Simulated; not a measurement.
# RbZn3PbAs3, r2SCAN: a self-consistent calculation at fixed positions

Program: an electronic-structure code (development build), plane waves with its own PAW datasets. The cell is a crystal's, with a point defect. It was generated, and needn't be a real material.

## Input

Lengths are in Å, energies in eV and positions fractional. Keys for the starting density, mixing and convergence are left out.

```yaml
crystal:
  lattice:
    - [4.402217, -0.007908, -0.003553]
    - [-0.007908, 4.396005, -0.025154]
    - [-0.008821, -0.062441, 10.877582]
  atoms:
    - { symbol: Rb, position: [0.994804, 0.021038, 0.53123] }
    - { symbol: Zn, position: [0.955556, 0.508417, 0.151824] }
    - { symbol: Zn, position: [0.508827, 0.949901, 0.161568] }
    - { symbol: Zn, position: [0.002458, 0.506578, 0.821632] }
    - { symbol: Pb, position: [0.556884, 0.999838, 0.835034] }
    - { symbol: As, position: [0.515962, 0.507233, 0.261808] }
    - { symbol: As, position: [0.56505, 0.439134, 0.718644] }
    - { symbol: As, position: [0.979493, 0.009401, 0.996147] }
kpoints:
  mp_grid: { grid: [4, 4, 2], shift: [0.5, 0.5, 0.5] }
magnetization:
  spin_polarized: false
scf:
  occupations: { method: cold, width: 0.0586 }
  lower_state_search: "off"
hamiltonian:
  pseudopotentials: { kind: paw }
  xc: r2scan
basis:
  ecutwfc: 500
```

## Result

- Free energy: -39768.4185 eV per cell, -4971.0523 eV per atom (its zero depends on the PAW datasets)
- Energy extrapolated to zero smearing: -39768.4185 eV per cell
- Valence electrons: 104
- k-points at the start of the run: 16
- Spin: not polarised

Electrons near each atom are the smooth valence density's integral over a sphere (radii in Å: Rb 1.40, Zn 1.40, Pb 1.40, As 1.40). The spheres may overlap, only waves up to 11 Å⁻¹ are summed, and the values aren't ionic charges.

| Atom | Electrons |
|---|---|
| Rb 1 | 7.45 |
| Zn 2 | 11.19 |
| Zn 3 | 11.25 |
| Zn 4 | 11.29 |
| Pb 5 | 12.38 |
| As 6 | 14.24 |
| As 7 | 14.49 |
| As 8 | 14.10 |

Long-wave Fourier components of the smooth valence density, as its integral over the cell times exp(-iG·r), in electrons:

| h k l | d, Å | Re | Im |
|---|---|---|---|
| 0 0 1 | 10.877 | 27.1 | 4.23 |
| 0 0 2 | 5.439 | -25.9 | -6.30 |
| 1 0 0 | 4.402 | -5.53 | 14.6 |
| 0 1 0 | 4.396 | -5.90 | -1.49 |
| 0 1 -1 | 4.092 | 1.87 | 0.80 |
| 1 0 -1 | 4.083 | 12.9 | -0.26 |
| 1 0 1 | 4.078 | 5.55 | 7.78 |
| 0 1 1 | 4.059 | 17.2 | 5.05 |
| 0 0 3 | 3.626 | -20.0 | 0.12 |
| 0 1 -2 | 3.438 | 35.6 | -1.83 |
| 1 0 -2 | 3.425 | 32.8 | -6.87 |
| 1 0 2 | 3.419 | 36.6 | -5.07 |
| 0 1 2 | 3.400 | 36.8 | 2.60 |
| 1 -1 0 | 3.116 | 0.13 | -2.50 |

This state isn't known to be the ground state.
